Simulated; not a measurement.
# Ba2ErReF6, a composed functional: a self-consistent calculation at fixed positions

Program: an electronic-structure code (development build), plane waves with its own PAW datasets. The cell is a known structure type with other elements put in, then strained and with its atoms displaced. It was generated, and needn't be a real material.

## Input

Lengths are in Å, energies in eV and positions fractional. Keys for the starting density, mixing and convergence are left out.

```yaml
crystal:
  lattice:
    - [-0.000354, 4.419753, 4.422041]
    - [4.420806, -0.002261, 4.423949]
    - [4.418953, 4.419808, -0.000408]
  atoms:
    - { symbol: Ba, position: [0.246686, 0.250832, 0.28124] }
    - { symbol: Ba, position: [0.748025, 0.795215, 0.744817] }
    - { symbol: Er, position: [0.528021, 0.501123, 0.491267] }
    - { symbol: Re, position: [0.040945, 0.962415, 0.028026] }
    - { symbol: F, position: [0.769214, 0.249615, 0.253231] }
    - { symbol: F, position: [0.27692, 0.74395, 0.241827] }
    - { symbol: F, position: [0.308989, 0.705492, 0.740084] }
    - { symbol: F, position: [0.752222, 0.238374, 0.748017] }
    - { symbol: F, position: [0.240722, 0.222392, 0.777948] }
    - { symbol: F, position: [0.750432, 0.732086, 0.243058] }
kpoints:
  mp_grid: { grid: [4, 4, 4], shift: [0.0, 0.0, 0.0] }
magnetization:
  spin_polarized: false
scf:
  occupations: { method: fermi_dirac }
  lower_state_search: standard
hamiltonian:
  pseudopotentials: { kind: paw }
  xc: { exchange: r2scan, correlation: pbe }
basis:
  ecutwfc: 500
```

## Result

- Free energy: -39765.6666 eV per cell, -3976.5667 eV per atom (its zero depends on the PAW datasets)
- Energy extrapolated to zero smearing: -39765.4334 eV per cell
- Valence electrons: 99
- k-points at the start of the run: 36
- Spin: not polarised

Electrons near each atom are the smooth valence density's integral over a sphere (radii in Å: Ba 1.40, Er 1.40, Re 1.40, F 0.96). The spheres may overlap, only waves up to 11 Å⁻¹ are summed, and the values aren't ionic charges.

| Atom | Electrons |
|---|---|
| Ba 1 | 7.35 |
| Ba 2 | 7.35 |
| Er 3 | 20.60 |
| Re 4 | 13.68 |
| F 5 | 6.77 |
| F 6 | 6.82 |
| F 7 | 6.79 |
| F 8 | 6.76 |
| F 9 | 6.77 |
| F 10 | 6.80 |

Long-wave Fourier components of the smooth valence density, as its integral over the cell times exp(-iG·r), in electrons:

| h k l | d, Å | Re | Im |
|---|---|---|---|
| 0 1 0 | 5.108 | -6.18 | 2.59 |
| 0 0 1 | 5.105 | -7.01 | -3.13 |
| 1 0 0 | 5.105 | -8.69 | 0.69 |
| 1 1 1 | 5.104 | -9.25 | 0.13 |
| 1 1 0 | 4.423 | 30.2 | -5.83 |
| 1 0 1 | 4.421 | 28.7 | -8.74 |
| 0 1 1 | 4.420 | 30.7 | 4.23 |
| 0 1 -1 | 3.128 | 19.0 | 0.90 |
| 1 2 1 | 3.127 | 19.7 | -6.96 |
| 1 -1 0 | 3.127 | 19.7 | -1.08 |
| 2 1 1 | 3.126 | 17.9 | -13.8 |
| 1 0 -1 | 3.126 | 19.8 | -2.91 |
| 1 1 2 | 3.125 | 18.7 | -5.55 |
| 1 2 0 | 2.668 | -8.98 | 4.17 |

This state isn't known to be the ground state.
